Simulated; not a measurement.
# Tm2Cr2N8, a composed functional: a self-consistent calculation at fixed positions

Program: an electronic-structure code (development build), plane waves with its own PAW datasets. The cell is a known structure type with other elements put in, at an estimated volume. It was generated, and needn't be a real material.

## Input

Lengths are in Å, energies in eV and positions fractional. Keys for the starting density, mixing and convergence are left out.

```yaml
crystal:
  lattice:
    - [-3.65019966, 3.65019966, 3.19491931]
    - [3.65019966, -3.65019966, 3.19491931]
    - [3.65019966, 3.65019966, -3.19491931]
  atoms:
    - { symbol: Tm, position: [0.0, 0.0, 0.0] }
    - { symbol: Tm, position: [0.75, 0.25, 0.5] }
    - { symbol: Cr, position: [0.5, 0.5, 0.0] }
    - { symbol: Cr, position: [0.25, 0.75, 0.5] }
    - { symbol: "N", position: [0.514, 0.332, 0.182] }
    - { symbol: "N", position: [0.082, 0.4, 0.318] }
    - { symbol: "N", position: [0.15, 0.332, 0.818] }
    - { symbol: "N", position: [0.082, 0.764, 0.682] }
    - { symbol: "N", position: [0.236, 0.918, 0.318] }
    - { symbol: "N", position: [0.668, 0.486, 0.818] }
    - { symbol: "N", position: [0.6, 0.918, 0.682] }
    - { symbol: "N", position: [0.668, 0.85, 0.182] }
kpoints:
  mp_grid: { grid: [4, 4, 4], shift: [0.5, 0.5, 0.5] }
magnetization:
  spin_polarized: false
scf:
  occupations: { method: fermi_dirac }
  lower_state_search: "off"
hamiltonian:
  pseudopotentials: { kind: paw }
  xc:
    exchange: { pbe: { weight: 1.0, kappa: 0.878, mu: 0.1769 } }
    correlation: { pbe: { weight: 1.0, beta: 0.0656 } }
basis:
  ecutwfc: 420
```

## Result

- Free energy: -35491.3743 eV per cell, -2957.6145 eV per atom (its zero depends on the PAW datasets)
- Energy extrapolated to zero smearing: -35491.0075 eV per cell
- Valence electrons: 114
- k-points at the start of the run: 11
- Spin: not polarised

Electrons near each atom are the smooth valence density's integral over a sphere (radii in Å: Tm 1.40, Cr 1.40, N 1.02). The spheres may overlap, only waves up to 11 Å⁻¹ are summed, and the values aren't ionic charges.

| Atom | Electrons |
|---|---|
| Tm 1 | 20.86 |
| Tm 2 | 20.86 |
| Cr 3 | 15.97 |
| Cr 4 | 15.97 |
| N 5 | 4.73 |
| N 6 | 4.73 |
| N 7 | 4.73 |
| N 8 | 4.73 |
| N 9 | 4.73 |
| N 10 | 4.73 |
| N 11 | 4.73 |
| N 12 | 4.73 |

Long-wave Fourier components of the smooth valence density, as its integral over the cell times exp(-iG·r), in electrons:

| h k l | d, Å | Re | Im |
|---|---|---|---|
| 0 1 0 | 4.808 | 5.97 | -5.97 |
| 0 1 -1 | 4.808 | 5.97 | 5.97 |
| 1 0 0 | 4.808 | 5.97 | 5.97 |
| 1 0 -1 | 4.808 | 5.97 | -5.97 |
| 1 -1 1 | 3.650 | 60.6 | 0.00 |
| 1 -1 -1 | 3.650 | 60.6 | 0.00 |
| 0 1 1 | 2.907 | 0.99 | 0.99 |
| 0 1 -2 | 2.907 | 0.99 | -0.99 |
| 1 0 1 | 2.907 | 0.99 | -0.99 |
| 1 0 -2 | 2.907 | 0.99 | 0.99 |
| 1 -2 0 | 2.907 | 0.99 | -0.99 |
| 1 -2 1 | 2.907 | 0.99 | 0.99 |
| 2 -1 0 | 2.907 | 0.99 | -0.99 |
| 2 -1 -1 | 2.907 | 0.99 | 0.99 |

This state isn't known to be the ground state.
